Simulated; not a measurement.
# Bi2O4BrLu, r2SCAN: a self-consistent calculation at fixed positions

Program: an electronic-structure code (development build), plane waves with its own PAW datasets. The cell is a known structure type with other elements put in, at an estimated volume. It was generated, and needn't be a real material.

## Input

Lengths are in Å, energies in eV and positions fractional. Keys for the starting density, mixing and convergence are left out.

```yaml
crystal:
  lattice:
    - [3.817745, 0.0, 0.0]
    - [0.0, 3.817745, 0.0]
    - [0.0, 0.0, 9.042392]
  atoms:
    - { symbol: Bi, position: [0.5, 0.5, 0.7285] }
    - { symbol: Bi, position: [0.5, 0.5, 0.2715] }
    - { symbol: O, position: [0.5, 0.0, 0.85] }
    - { symbol: O, position: [0.0, 0.5, 0.85] }
    - { symbol: O, position: [0.5, 0.0, 0.15] }
    - { symbol: O, position: [0.0, 0.5, 0.15] }
    - { symbol: Br, position: [0.0, 0.0, 0.5] }
    - { symbol: Lu, position: [0.0, 0.0, 0.0] }
kpoints:
  mp_grid: { grid: [5, 5, 2], shift: [0.5, 0.5, 0.5] }
magnetization:
  spin_polarized: false
scf:
  occupations: { method: cold, width: 0.0651 }
  lower_state_search: "off"
hamiltonian:
  pseudopotentials: { kind: paw }
  xc: r2scan
basis:
  ecutwfc: 500
```

## Result

- Free energy: -44639.7446 eV per cell, -5579.9681 eV per atom (its zero depends on the PAW datasets)
- Energy extrapolated to zero smearing: -44639.7446 eV per cell
- Valence electrons: 86
- k-points at the start of the run: 6
- Spin: not polarised

Electrons near each atom are the smooth valence density's integral over a sphere (radii in Å: Bi 1.40, O 0.95, Br 1.40, Lu 1.40). The spheres may overlap, only waves up to 11 Å⁻¹ are summed, and the values aren't ionic charges.

| Atom | Electrons |
|---|---|
| Bi 1 | 12.78 |
| Bi 2 | 12.78 |
| O 3 | 5.76 |
| O 4 | 5.76 |
| O 5 | 5.76 |
| O 6 | 5.76 |
| Br 7 | 6.13 |
| Lu 8 | 22.93 |

Long-wave Fourier components of the smooth valence density, as its integral over the cell times exp(-iG·r), in electrons:

| h k l | d, Å | Re | Im |
|---|---|---|---|
| 0 0 1 | 9.042 | 27.3 | 0.00 |
| 0 0 2 | 4.521 | -2.01 | 0.00 |
| 0 1 0 | 3.818 | 4.22 | 0.00 |
| 1 0 0 | 3.818 | 4.22 | 0.00 |
| 0 1 1 | 3.517 | 17.6 | 0.00 |
| 0 1 -1 | 3.517 | 17.6 | 0.00 |
| 1 0 1 | 3.517 | 17.6 | 0.00 |
| 1 0 -1 | 3.517 | 17.6 | 0.00 |
| 0 0 3 | 3.014 | 3.28 | 0.00 |
| 0 1 2 | 2.917 | 34.3 | 0.00 |
| 0 1 -2 | 2.917 | 34.3 | 0.00 |
| 1 0 2 | 2.917 | 34.3 | 0.00 |
| 1 0 -2 | 2.917 | 34.3 | 0.00 |
| 1 1 0 | 2.700 | 15.5 | 0.00 |

This state isn't known to be the ground state.
